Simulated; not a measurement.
# P2K2, r2SCAN50: a self-consistent calculation at fixed positions

Program: an electronic-structure code (development build), plane waves with its own PAW datasets. The cell is a known structure type with other elements put in, at an estimated volume. It was generated, and needn't be a real material.

## Input

Lengths are in Å, energies in eV and positions fractional. Keys for the starting density, mixing and convergence are left out.

```yaml
crystal:
  lattice:
    - [0.0, 4.586475, 0.0]
    - [4.36859, -2.293238, 0.0]
    - [2.974618, 2.293238, -8.628238]
  atoms:
    - { symbol: P, position: [0.5, 0.75, 0.75] }
    - { symbol: P, position: [0.5, 0.25, 0.25] }
    - { symbol: K, position: [0.0, 0.0, 0.0] }
    - { symbol: K, position: [0.0, 0.5, 0.5] }
kpoints:
  mp_grid: { grid: [3, 3, 1], shift: [0, 0, 0] }
magnetization:
  spin_polarized: false
scf:
  occupations: { method: cold, width: 0.1944 }
hamiltonian:
  pseudopotentials: { kind: paw }
  xc: r2scan50
basis:
  ecutwfc: 500
```

## Result

The hybrid ran on the mesh above. Its free energy and density were then corrected to a 5×4×2 mesh, by adding the change that an r2SCAN run showed between the two meshes.

- Free energy: -4596.6700 eV per cell, -1149.1675 eV per atom (its zero depends on the PAW datasets)
- Valence electrons: 28
- k-points at the start of the run: 5
- Spin: not polarised

Electrons near each atom are the smooth valence density's integral over a sphere (radii in Å: P 1.39, K 1.40). The spheres may overlap, only waves up to 11 Å⁻¹ are summed, and the values aren't ionic charges.

| Atom | Electrons |
|---|---|
| P 1 | 3.84 |
| P 2 | 3.84 |
| K 3 | 7.81 |
| K 4 | 7.81 |

Long-wave Fourier components of the smooth valence density, as its integral over the cell times exp(-iG·r), in electrons:

| h k l | d, Å | Re | Im |
|---|---|---|---|
| 0 0 2 | 4.314 | 7.13 | 0.00 |
| 0 1 1 | 4.313 | 6.75 | 0.00 |
| 1 0 0 | 3.776 | 6.87 | 0.00 |
| 1 -1 1 | 3.776 | 6.78 | 0.00 |
| 1 0 2 | 3.565 | 16.2 | 0.00 |
| 1 -1 -1 | 3.565 | 16.1 | 0.00 |
| 0 1 -1 | 3.327 | 15.0 | 0.00 |
| 0 1 3 | 2.833 | 12.0 | 0.00 |
| 1 0 -2 | 2.432 | 9.46 | 0.00 |
| 1 -1 3 | 2.432 | 9.61 | 0.00 |
| 1 1 1 | 2.432 | 10.0 | 0.00 |
| 1 -2 0 | 2.432 | 10.0 | 0.00 |
| 2 -1 1 | 2.293 | 9.09 | 0.00 |
| 1 0 4 | 2.266 | 6.40 | 0.00 |

This state isn't known to be the ground state.
